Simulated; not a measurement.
# Ge6ZrCo6, a composed functional: a self-consistent calculation at fixed positions

Program: an electronic-structure code (development build), plane waves with its own PAW datasets. The cell is strained, with displaced atoms. It was generated, and needn't be a real material.

## Input

Lengths are in Å, energies in eV and positions fractional. Keys for the starting density, mixing and convergence are left out.

```yaml
crystal:
  lattice:
    - [2.527893, 4.385229, 0.007034]
    - [-2.537694, 4.390888, 0.004066]
    - [0.004579, 0.009887, 7.825441]
  atoms:
    - { symbol: Ge, position: [0.331353, 0.302283, 0.006749] }
    - { symbol: Ge, position: [0.70515, 0.65321, 0.013271] }
    - { symbol: Ge, position: [0.995623, 0.969966, 0.351491] }
    - { symbol: Ge, position: [0.973132, 0.992754, 0.680345] }
    - { symbol: Zr, position: [0.971608, 0.039366, 0.984055] }
    - { symbol: Co, position: [0.492239, 0.513541, 0.247364] }
    - { symbol: Co, position: [0.460827, 0.052662, 0.252265] }
    - { symbol: Co, position: [0.962752, 0.514638, 0.270283] }
    - { symbol: Co, position: [0.049249, 0.487004, 0.749043] }
    - { symbol: Co, position: [0.492797, 0.019493, 0.755402] }
    - { symbol: Co, position: [0.535109, 0.459573, 0.731603] }
    - { symbol: Ge, position: [0.299068, 0.322619, 0.518422] }
    - { symbol: Ge, position: [0.648388, 0.661879, 0.509248] }
kpoints:
  mp_grid: { grid: [4, 4, 3], shift: [0.5, 0.5, 0.5] }
magnetization:
  spin_polarized: false
scf:
  occupations: { method: fermi_dirac, width: 0.0181 }
  lower_state_search: "off"
hamiltonian:
  pseudopotentials: { kind: paw }
  xc:
    exchange: { pbe: { weight: 1.0, kappa: 1.243, mu: 0.1052 } }
    correlation: pbesol
basis:
  ecutwfc: 420
```

## Result

- Free energy: -60108.2250 eV per cell, -4623.7096 eV per atom (its zero depends on the PAW datasets)
- Energy extrapolated to zero smearing: -60108.2181 eV per cell
- Valence electrons: 198
- k-points at the start of the run: 24
- Spin: not polarised

Electrons near each atom are the smooth valence density's integral over a sphere (radii in Å: Ge 1.40, Zr 1.40, Co 1.39). The spheres may overlap, only waves up to 11 Å⁻¹ are summed, and the values aren't ionic charges.

| Atom | Electrons |
|---|---|
| Ge 1 | 13.49 |
| Ge 2 | 13.32 |
| Ge 3 | 13.04 |
| Ge 4 | 13.40 |
| Zr 5 | 10.22 |
| Co 6 | 16.97 |
| Co 7 | 17.10 |
| Co 8 | 17.15 |
| Co 9 | 17.33 |
| Co 10 | 17.23 |
| Co 11 | 17.18 |
| Ge 12 | 13.54 |
| Ge 13 | 13.34 |

Long-wave Fourier components of the smooth valence density, as its integral over the cell times exp(-iG·r), in electrons:

| h k l | d, Å | Re | Im |
|---|---|---|---|
| 0 0 1 | 7.825 | -6.14 | 3.05 |
| 0 1 0 | 4.391 | -20.0 | -10.3 |
| 1 1 0 | 4.388 | -25.3 | 4.81 |
| 1 0 0 | 4.383 | -17.6 | 0.24 |
| 0 0 2 | 3.913 | -43.3 | -1.93 |
| 1 1 1 | 3.832 | -12.3 | 1.19 |
| 0 1 1 | 3.830 | 7.15 | -1.13 |
| 0 1 -1 | 3.829 | -6.02 | -6.77 |
| 1 0 1 | 3.828 | -2.40 | 3.49 |
| 1 1 -1 | 3.823 | 1.36 | -2.08 |
| 1 0 -1 | 3.820 | -3.61 | 0.87 |
| 1 1 2 | 2.924 | -1.19 | -9.02 |
| 1 0 2 | 2.922 | 6.52 | 12.2 |
| 0 1 2 | 2.922 | 1.20 | 10.6 |

This state isn't known to be the ground state.
